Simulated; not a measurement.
# NiMn3N, r2SCAN0: a self-consistent calculation at fixed positions

Program: an electronic-structure code (development build), plane waves with its own PAW datasets. The cell is a known structure type with other elements put in, then strained and with its atoms displaced. It was generated, and needn't be a real material.

## Input

Lengths are in Å, energies in eV and positions fractional. Keys for the starting density, mixing and convergence are left out.

```yaml
crystal:
  lattice:
    - [3.839753, 0.082283, -0.004199]
    - [0.082283, 3.908808, 0.045891]
    - [-0.004199, 0.045891, 3.892291]
  atoms:
    - { symbol: Ni, position: [0.007872, 0.989124, 0.985642], spin: 2.0 }
    - { symbol: Mn, position: [0.984038, 0.510049, 0.489629], spin: 4.5 }
    - { symbol: Mn, position: [0.501952, 0.992175, 0.503888], spin: 4.5 }
    - { symbol: Mn, position: [0.506172, 0.495022, 0.007813], spin: 4.5 }
    - { symbol: "N", position: [0.502998, 0.494812, 0.51099], spin: 0.0 }
kpoints:
  mp_grid: { grid: [5, 5, 5], shift: [0, 0, 0] }
magnetization:
  spin_polarized: true
scf:
  occupations: { method: fermi_dirac, width: 0.0815 }
hamiltonian:
  pseudopotentials: { kind: paw }
  xc: r2scan0
basis:
  ecutwfc: 500
```

## Result

- Free energy: -17936.0481 eV per cell, -3587.2096 eV per atom (its zero depends on the PAW datasets)
- Energy extrapolated to zero smearing: -17936.0468 eV per cell
- Valence electrons: 68
- k-points at the start of the run: 63
- Spin: collinear
- Total spin moment of the cell: about 12.0 μB

Electrons near each atom are the smooth valence density's integral over a sphere (radii in Å: Ni 1.38, Mn 1.40, N 1.02). The spheres may overlap, only waves up to 11 Å⁻¹ are summed, and the values aren't ionic charges. The spin moments are the program's own, from other spheres that don't overlap.

| Atom | Electrons | Spin moment, μB |
|---|---|---|
| Ni 1 | 17.58 | 1.00 |
| Mn 2 | 14.97 | 3.32 |
| Mn 3 | 14.85 | 3.43 |
| Mn 4 | 14.88 | 3.42 |
| N 5 | 5.35 | -0.13 |

Long-wave Fourier components of the smooth valence density, as the integral over the cell of the density times exp(-iG·r), in electrons:

| h k l | d, Å | Re | Im |
|---|---|---|---|
| 0 1 0 | 3.905 | -0.68 | 1.87 |
| 0 0 1 | 3.892 | -0.69 | 0.58 |
| 1 0 0 | 3.837 | -0.65 | 1.12 |
| 1 1 0 | 2.797 | 6.45 | -0.52 |
| 0 1 1 | 2.790 | 6.22 | 1.90 |
| 1 0 -1 | 2.736 | 6.23 | -1.98 |
| 1 0 1 | 2.728 | 6.49 | -0.87 |
| 0 1 -1 | 2.725 | 6.25 | -2.70 |
| 1 -1 0 | 2.681 | 6.31 | -3.33 |
| 1 1 1 | 2.287 | 34.4 | 1.91 |
| 1 1 -1 | 2.256 | 34.1 | -0.39 |
| 1 -1 -1 | 2.227 | 33.5 | -2.06 |
| 1 -1 1 | 2.189 | 33.0 | 0.17 |
| 0 2 0 | 1.953 | 34.1 | 1.79 |

This state isn't known to be the ground state.
